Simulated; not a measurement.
# NaCs2I6, r2SCAN: a self-consistent calculation at fixed positions

Program: an electronic-structure code (development build), plane waves with its own PAW datasets. The cell is a known structure type with other elements put in, at an estimated volume. It was generated, and needn't be a real material.

## Input

Lengths are in Å, energies in eV and positions fractional. Keys for the starting density, mixing and convergence are left out.

```yaml
crystal:
  lattice:
    - [0.0, 5.644778, 5.644778]
    - [5.644778, 0.0, 5.644778]
    - [5.644778, 5.644778, 0.0]
  atoms:
    - { symbol: Na, position: [0.0, 0.0, 0.0] }
    - { symbol: Cs, position: [0.25, 0.25, 0.25] }
    - { symbol: Cs, position: [0.75, 0.75, 0.75] }
    - { symbol: I, position: [0.76201, 0.23799, 0.23799] }
    - { symbol: I, position: [0.23799, 0.76201, 0.23799] }
    - { symbol: I, position: [0.23799, 0.76201, 0.76201] }
    - { symbol: I, position: [0.76201, 0.23799, 0.76201] }
    - { symbol: I, position: [0.23799, 0.23799, 0.76201] }
    - { symbol: I, position: [0.76201, 0.76201, 0.23799] }
kpoints:
  mp_grid: { grid: [3, 3, 3], shift: [0.0, 0.0, 0.0] }
magnetization:
  spin_polarized: false
scf:
  occupations: { method: fermi_dirac }
  lower_state_search: "off"
hamiltonian:
  pseudopotentials: { kind: paw }
  xc: r2scan
total_charge: -2
basis:
  ecutwfc: 500
```

## Result

- Free energy: -58025.8943 eV per cell, -6447.3216 eV per atom (its zero depends on the PAW datasets)
- Energy extrapolated to zero smearing: -58025.7637 eV per cell
- Valence electrons: 131
- k-points at the start of the run: 4
- Spin: not polarised

Electrons near each atom are the smooth valence density's integral over a sphere (radii in Å: Na 1.40, Cs 1.40, I 1.40). The spheres may overlap, only waves up to 11 Å⁻¹ are summed, and the values aren't ionic charges.

| Atom | Electrons |
|---|---|
| Na 1 | 8.83 |
| Cs 2 | 6.72 |
| Cs 3 | 6.72 |
| I 4 | 15.21 |
| I 5 | 15.21 |
| I 6 | 15.21 |
| I 7 | 15.21 |
| I 8 | 15.21 |
| I 9 | 15.21 |

Long-wave Fourier components of the smooth valence density, as its integral over the cell times exp(-iG·r), in electrons:

| h k l | d, Å | Re | Im |
|---|---|---|---|
| 0 0 1 | 6.518 | 15.0 | 0.00 |
| 0 1 0 | 6.518 | 15.0 | 0.00 |
| 1 0 0 | 6.518 | 15.0 | 0.00 |
| 1 1 1 | 6.518 | 15.0 | 0.00 |
| 0 1 1 | 5.645 | 24.9 | 0.00 |
| 1 0 1 | 5.645 | 24.9 | 0.00 |
| 1 1 0 | 5.645 | 24.9 | 0.00 |
| 0 1 -1 | 3.991 | -7.81 | 0.00 |
| 1 0 -1 | 3.991 | -7.81 | 0.00 |
| 1 1 2 | 3.991 | -7.81 | 0.00 |
| 1 -1 0 | 3.991 | -7.81 | 0.00 |
| 1 2 1 | 3.991 | -7.81 | 0.00 |
| 2 1 1 | 3.991 | -7.81 | 0.00 |
| 0 1 2 | 3.404 | 5.32 | 0.00 |

This state isn't known to be the ground state.
